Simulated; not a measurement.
# BaAg2Hf2, a composed functional: a self-consistent calculation at fixed positions

Program: an electronic-structure code (development build), plane waves with its own PAW datasets. The cell is a known structure type with other elements put in, then strained and with its atoms displaced. It was generated, and needn't be a real material.

## Input

Lengths are in Å, energies in eV and positions fractional. Keys for the starting density, mixing and convergence are left out.

```yaml
crystal:
  lattice:
    - [-0.014581, 4.670589, -0.032563]
    - [4.673276, -0.014581, -0.028662]
    - [2.363164, 2.366422, -5.387693]
  atoms:
    - { symbol: Ba, position: [0.010312, 0.022985, 0.989976] }
    - { symbol: Ag, position: [0.727609, 0.249728, 0.519156] }
    - { symbol: Ag, position: [0.268697, 0.755947, 0.475286] }
    - { symbol: Hf, position: [0.338961, 0.378204, 0.251932] }
    - { symbol: Hf, position: [0.627687, 0.621263, 0.739754] }
kpoints:
  mp_grid: { grid: [4, 4, 4], shift: [0.5, 0.5, 0.5] }
magnetization:
  spin_polarized: false
scf:
  occupations: { method: fermi_dirac }
  lower_state_search: "off"
hamiltonian:
  pseudopotentials: { kind: paw }
  xc: { exchange: rpw86, correlation: pbe }
basis:
  ecutwfc: 420
```

## Result

- Free energy: -52860.4585 eV per cell, -10572.0917 eV per atom (its zero depends on the PAW datasets)
- Energy extrapolated to zero smearing: -52860.3637 eV per cell
- Valence electrons: 100
- k-points at the start of the run: 32
- Spin: not polarised

Electrons near each atom are the smooth valence density's integral over a sphere (radii in Å: Ba 1.40, Ag 1.40, Hf 1.40). The spheres may overlap, only waves up to 11 Å⁻¹ are summed, and the values aren't ionic charges.

| Atom | Electrons |
|---|---|
| Ba 1 | 7.47 |
| Ag 2 | 18.40 |
| Ag 3 | 18.38 |
| Hf 4 | 24.12 |
| Hf 5 | 24.14 |

Long-wave Fourier components of the smooth valence density, as its integral over the cell times exp(-iG·r), in electrons:

| h k l | d, Å | Re | Im |
|---|---|---|---|
| 0 0 1 | 5.356 | -27.5 | -0.18 |
| 1 0 1 | 4.303 | -26.3 | -4.19 |
| 0 1 1 | 4.303 | -18.5 | -1.24 |
| 0 1 0 | 4.264 | -24.0 | -0.86 |
| 1 0 0 | 4.259 | -23.9 | -3.09 |
| 1 -1 0 | 3.314 | 13.6 | 3.30 |
| 1 1 1 | 3.293 | 13.5 | 4.01 |
| 1 0 2 | 2.856 | 28.9 | 3.87 |
| 0 1 2 | 2.855 | 22.7 | 1.23 |
| 1 1 2 | 2.829 | 27.6 | 0.57 |
| 0 1 -1 | 2.820 | 23.0 | -1.07 |
| 1 -1 1 | 2.820 | 30.4 | 2.00 |
| 1 0 -1 | 2.817 | 36.0 | 1.68 |
| 1 -1 -1 | 2.817 | 20.3 | -0.13 |

This state isn't known to be the ground state.
